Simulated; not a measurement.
# Cs2Au2Te2, PBE: a self-consistent calculation at fixed positions

Program: an electronic-structure code (development build), plane waves with its own PAW datasets. The cell matches entry 1510107 of the Crystallography Open Database, at 1.020 times its volume per atom.

## Input

Lengths are in Å, energies in eV and positions fractional. Keys for the starting density, mixing and convergence are left out.

```yaml
crystal:
  lattice:
    - [6.252203, 0.0, 0.0]
    - [0.0, 5.362338, 0.0]
    - [0.0, 0.0, 7.219578]
  atoms:
    - { symbol: Cs, position: [0.25, 0.5, 0.7107] }
    - { symbol: Cs, position: [0.75, 0.5, 0.2893] }
    - { symbol: Au, position: [0.0, 0.0, 0.0] }
    - { symbol: Au, position: [0.5, 0.0, 0.0] }
    - { symbol: Te, position: [0.25, 0.0, 0.2907] }
    - { symbol: Te, position: [0.75, 0.0, 0.7093] }
kpoints:
  mp_grid: { grid: [3, 4, 3], shift: [0.0, 0.5, 0.5] }
magnetization:
  spin_polarized: false
scf:
  occupations: { method: fermi_dirac }
  lower_state_search: "off"
hamiltonian:
  pseudopotentials: { kind: paw }
  xc: pbe
basis:
  ecutwfc: 420
```

## Result

- Free energy: -51604.4158 eV per cell, -8600.7360 eV per atom (its zero depends on the PAW datasets)
- Energy extrapolated to zero smearing: -51604.4157 eV per cell
- Valence electrons: 88
- k-points at the start of the run: 8
- Spin: not polarised

Electrons near each atom are the smooth valence density's integral over a sphere (radii in Å: Cs 1.40, Au 1.40, Te 1.40). The spheres may overlap, only waves up to 11 Å⁻¹ are summed, and the values aren't ionic charges.

| Atom | Electrons |
|---|---|
| Cs 1 | 6.68 |
| Cs 2 | 6.68 |
| Au 3 | 17.87 |
| Au 4 | 17.87 |
| Te 5 | 14.18 |
| Te 6 | 14.18 |

Long-wave Fourier components of the smooth valence density, as its integral over the cell times exp(-iG·r), in electrons:

| h k l | d, Å | Re | Im |
|---|---|---|---|
| 0 0 1 | 7.220 | 24.0 | 0.00 |
| 0 1 0 | 5.362 | 46.8 | 0.00 |
| 1 0 1 | 4.726 | -13.9 | 0.00 |
| 1 0 -1 | 4.726 | 13.9 | 0.00 |
| 0 1 1 | 4.305 | 26.1 | 0.00 |
| 0 1 -1 | 4.305 | 26.1 | 0.00 |
| 0 0 2 | 3.610 | 0.67 | 0.00 |
| 1 1 1 | 3.546 | -28.3 | 0.00 |
| 1 1 -1 | 3.546 | 28.3 | 0.00 |
| 1 -1 1 | 3.546 | -28.3 | 0.00 |
| 1 -1 -1 | 3.546 | 28.3 | 0.00 |
| 1 0 2 | 3.126 | 6.60 | 0.00 |
| 1 0 -2 | 3.126 | -6.60 | 0.00 |
| 2 0 0 | 3.126 | -1.72 | 0.00 |

This state isn't known to be the ground state.
